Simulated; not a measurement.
# Fe2Si4Se8, PBE: a self-consistent calculation at fixed positions

Program: an electronic-structure code (development build), plane waves with its own PAW datasets. The cell is a known structure type with other elements put in, then strained and with its atoms displaced. It was generated, and needn't be a real material.

## Input

Lengths are in Å, energies in eV and positions fractional. Keys for the starting density, mixing and convergence are left out.

```yaml
crystal:
  lattice:
    - [-0.065411, 5.543546, 5.566941]
    - [5.576413, -0.02317, 5.5247]
    - [5.621621, 5.546512, -0.068377]
  atoms:
    - { symbol: Fe, position: [0.990034, 0.005618, 0.994308] }
    - { symbol: Fe, position: [0.244454, 0.240785, 0.266679] }
    - { symbol: Si, position: [0.619601, 0.639433, 0.634439] }
    - { symbol: Si, position: [0.1341, 0.621065, 0.63385] }
    - { symbol: Si, position: [0.623433, 0.606456, 0.129202] }
    - { symbol: Si, position: [0.630652, 0.107531, 0.626891] }
    - { symbol: Se, position: [0.387141, 0.38727, 0.363185] }
    - { symbol: Se, position: [0.373711, 0.881508, 0.883055] }
    - { symbol: Se, position: [0.384456, 0.38249, 0.860508] }
    - { symbol: Se, position: [0.85684, 0.390249, 0.887119] }
    - { symbol: Se, position: [0.865306, 0.37582, 0.384476] }
    - { symbol: Se, position: [0.877639, 0.872431, 0.876152] }
    - { symbol: Se, position: [0.380969, 0.849728, 0.38934] }
    - { symbol: Se, position: [0.86422, 0.880205, 0.3778] }
kpoints:
  mp_grid: { grid: [3, 3, 3], shift: [0.0, 0.0, 0.0] }
magnetization:
  spin_polarized: false
scf:
  occupations: { method: gaussian, width: 0.015 }
  lower_state_search: "off"
hamiltonian:
  pseudopotentials: { kind: paw }
  xc: pbe
basis:
  ecutwfc: 420
```

## Result

- Free energy: -55254.7296 eV per cell, -3946.7664 eV per atom (its zero depends on the PAW datasets)
- Energy extrapolated to zero smearing: -55254.7295 eV per cell
- Valence electrons: 176
- k-points at the start of the run: 14
- Spin: not polarised

Electrons near each atom are the smooth valence density's integral over a sphere (radii in Å: Fe 1.40, Si 1.40, Se 1.40). The spheres may overlap, only waves up to 11 Å⁻¹ are summed, and the values aren't ionic charges.

| Atom | Electrons |
|---|---|
| Fe 1 | 15.46 |
| Fe 2 | 15.30 |
| Si 3 | 2.84 |
| Si 4 | 2.81 |
| Si 5 | 2.92 |
| Si 6 | 2.81 |
| Se 7 | 14.90 |
| Se 8 | 14.86 |
| Se 9 | 14.84 |
| Se 10 | 14.91 |
| Se 11 | 14.84 |
| Se 12 | 14.89 |
| Se 13 | 14.89 |
| Se 14 | 14.85 |

Long-wave Fourier components of the smooth valence density, as its integral over the cell times exp(-iG·r), in electrons:

| h k l | d, Å | Re | Im |
|---|---|---|---|
| 0 0 1 | 6.498 | 8.69 | -9.23 |
| 1 0 0 | 6.493 | 6.84 | -5.77 |
| 0 1 0 | 6.429 | 8.12 | -7.65 |
| 1 1 1 | 6.394 | 8.87 | 9.09 |
| 0 1 1 | 5.631 | -0.37 | 0.88 |
| 1 1 0 | 5.579 | 5.58 | -1.02 |
| 1 0 1 | 5.556 | 2.31 | 2.27 |
| 1 0 -1 | 4.003 | 25.7 | 1.83 |
| 1 -1 0 | 3.962 | 26.2 | 0.49 |
| 1 1 2 | 3.948 | 25.4 | -5.79 |
| 0 1 -1 | 3.946 | 25.9 | -0.92 |
| 2 1 1 | 3.928 | 25.8 | 5.78 |
| 1 2 1 | 3.925 | 26.2 | 0.05 |
| 1 -1 -1 | 3.409 | 9.28 | 9.66 |

This state isn't known to be the ground state.
